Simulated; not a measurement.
# BaRbYbReO6, a composed functional: a self-consistent calculation at fixed positions

Program: an electronic-structure code (development build), plane waves with its own PAW datasets. The cell is a crystal's, with a point defect. It was generated, and needn't be a real material.

## Input

Lengths are in Å, energies in eV and positions fractional. Keys for the starting density, mixing and convergence are left out.

```yaml
crystal:
  lattice:
    - [0.309699, 4.270359, 4.313142]
    - [4.404811, 0.164301, 4.45854]
    - [4.292706, 4.303652, 0.276406]
  atoms:
    - { symbol: Ba, position: [0.259812, 0.230838, 0.253085] }
    - { symbol: Rb, position: [0.74838, 0.738548, 0.764148] }
    - { symbol: Yb, position: [0.497041, 0.483667, 0.522562] }
    - { symbol: Re, position: [0.998768, 0.004518, 0.995152] }
    - { symbol: O, position: [0.734105, 0.237481, 0.268264] }
    - { symbol: O, position: [0.230446, 0.748195, 0.264687] }
    - { symbol: O, position: [0.21042, 0.786711, 0.761957] }
    - { symbol: O, position: [0.74404, 0.262005, 0.750834] }
    - { symbol: O, position: [0.248982, 0.222941, 0.778654] }
    - { symbol: O, position: [0.768955, 0.737141, 0.255925] }
kpoints:
  mp_grid: { grid: [4, 4, 4], shift: [0.5, 0.5, 0.0] }
magnetization:
  spin_polarized: false
scf:
  occupations: { method: fermi_dirac }
  lower_state_search: "off"
hamiltonian:
  pseudopotentials: { kind: paw }
  xc: { exchange: { b88: 0.14, rpbe: 0.86 }, correlation: lyp }
basis:
  ecutwfc: 420
```

## Result

- Free energy: -37327.6104 eV per cell, -3732.7610 eV per atom (its zero depends on the PAW datasets)
- Energy extrapolated to zero smearing: -37327.5106 eV per cell
- Valence electrons: 94
- k-points at the start of the run: 32
- Spin: not polarised

Electrons near each atom are the smooth valence density's integral over a sphere (radii in Å: Ba 1.40, Rb 1.40, Yb 1.40, Re 1.40, O 0.95). The spheres may overlap, only waves up to 11 Å⁻¹ are summed, and the values aren't ionic charges.

| Atom | Electrons |
|---|---|
| Ba 1 | 7.37 |
| Rb 2 | 7.54 |
| Yb 3 | 22.51 |
| Re 4 | 13.69 |
| O 5 | 5.66 |
| O 6 | 5.63 |
| O 7 | 5.71 |
| O 8 | 5.72 |
| O 9 | 5.68 |
| O 10 | 5.64 |

Long-wave Fourier components of the smooth valence density, as its integral over the cell times exp(-iG·r), in electrons:

| h k l | d, Å | Re | Im |
|---|---|---|---|
| 1 1 1 | 5.154 | -7.59 | 0.36 |
| 0 1 0 | 4.895 | -6.75 | -2.22 |
| 0 0 1 | 4.726 | -8.13 | 3.21 |
| 1 0 0 | 4.674 | -7.35 | 0.21 |
| 1 1 0 | 4.230 | 28.7 | 2.12 |
| 1 0 1 | 4.200 | 28.4 | -2.29 |
| 0 1 1 | 4.175 | 29.1 | -0.08 |
| 1 2 1 | 3.130 | 24.1 | 1.67 |
| 1 1 2 | 3.030 | 22.8 | -2.74 |
| 2 1 1 | 3.022 | 23.0 | 1.79 |
| 0 1 -1 | 2.940 | 22.0 | 2.53 |
| 1 -1 0 | 2.897 | 22.4 | -6.64 |
| 1 0 -1 | 2.835 | 21.7 | 0.97 |
| 2 2 1 | 2.651 | -7.10 | -0.65 |

This state isn't known to be the ground state.
